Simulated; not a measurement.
# O6Ti2Tb2, PBE +U: a self-consistent calculation at fixed positions

Program: an electronic-structure code (development build), plane waves with its own PAW datasets. The cell is a known structure type with other elements put in, at an estimated volume. It was generated, and needn't be a real material.

## Input

Lengths are in Å, energies in eV and positions fractional. Keys for the starting density, mixing and convergence are left out.

```yaml
crystal:
  lattice:
    - [3.89400952, 0.0, 0.0]
    - [0.0, 7.78801903, 0.0]
    - [0.0, 0.0, 3.89400952]
  atoms:
    - { symbol: O, position: [0.5, 0.25, 0.0] }
    - { symbol: O, position: [0.5, 0.75, 0.0] }
    - { symbol: O, position: [0.0, 0.25, 0.5] }
    - { symbol: O, position: [0.0, 0.75, 0.5] }
    - { symbol: O, position: [0.5, 0.0, 0.5] }
    - { symbol: O, position: [0.5, 0.5, 0.5] }
    - { symbol: Ti, position: [0.5, 0.25, 0.5], spin: 1.0 }
    - { symbol: Ti, position: [0.5, 0.75, 0.5], spin: 1.0 }
    - { symbol: Tb, position: [0.0, 0.0, 0.0], spin: 6.0 }
    - { symbol: Tb, position: [0.0, 0.5, 0.0], spin: 6.0 }
kpoints:
  mp_grid: { grid: [5, 3, 5], shift: [0.5, 0.5, 0.5] }
magnetization:
  spin_polarized: true
scf:
  occupations: { method: fermi_dirac, width: 0.0372 }
  lower_state_search: full
hamiltonian:
  pseudopotentials: { kind: paw }
  xc: pbe
  hubbard:
    projectors: all-electron-ortho-atomic
    sites:
      - { species: Tb, l: f, u_eff: 6.8 }
      - { species: Ti, l: d, u_eff: 5.7 }
basis:
  ecutwfc: 420
```

## Result

- Free energy: -28296.2385 eV per cell, -2829.6239 eV per atom (its zero depends on the PAW datasets)
- Energy extrapolated to zero smearing: -28296.2375 eV per cell
- Valence electrons: 98
- k-points at the start of the run: 38 (the crystal's symmetry wasn't imposed)
- Spin: collinear
- Total spin moment of the cell: about 12.0 μB

Electrons near each atom are the smooth valence density's integral over a sphere (radii in Å: O 0.95, Ti 1.40, Tb 1.40). The spheres may overlap, only waves up to 11 Å⁻¹ are summed, and the values aren't ionic charges. The spin moments are the program's own, from other spheres that don't overlap.

| Atom | Electrons | Spin moment, μB |
|---|---|---|
| O 1 | 5.78 | -0.01 |
| O 2 | 5.78 | -0.02 |
| O 3 | 5.78 | -0.01 |
| O 4 | 5.78 | -0.02 |
| O 5 | 5.77 | -0.02 |
| O 6 | 5.77 | -0.02 |
| Ti 7 | 12.24 | -0.65 |
| Ti 8 | 12.24 | 0.65 |
| Tb 9 | 16.43 | 5.99 |
| Tb 10 | 16.43 | 5.99 |

Long-wave Fourier components of the smooth valence density, as the integral over the cell of the density times exp(-iG·r), in electrons:

| h k l | d, Å | Re | Im |
|---|---|---|---|
| 0 0 1 | 3.894 | -0.58 | 0.00 |
| 1 0 0 | 3.894 | -0.58 | 0.00 |
| 0 2 0 | 3.894 | -0.43 | 0.00 |
| 1 0 1 | 2.753 | 26.3 | 0.00 |
| 1 0 -1 | 2.753 | 26.3 | 0.00 |
| 0 2 1 | 2.753 | 26.3 | 0.00 |
| 0 2 -1 | 2.753 | 26.3 | 0.00 |
| 1 2 0 | 2.753 | 26.3 | 0.00 |
| 1 -2 0 | 2.753 | 26.3 | 0.00 |
| 1 1 1 | 2.596 | 0.01 | -0.18 |
| 1 1 -1 | 2.596 | 0.00 | 0.19 |
| 1 -1 1 | 2.596 | -0.01 | 0.18 |
| 1 -1 -1 | 2.596 | 0.00 | -0.19 |
| 1 2 1 | 2.248 | 27.7 | 0.00 |

This state isn't known to be the ground state. An open f shell has many self-consistent states, and a run often ends in a higher one.
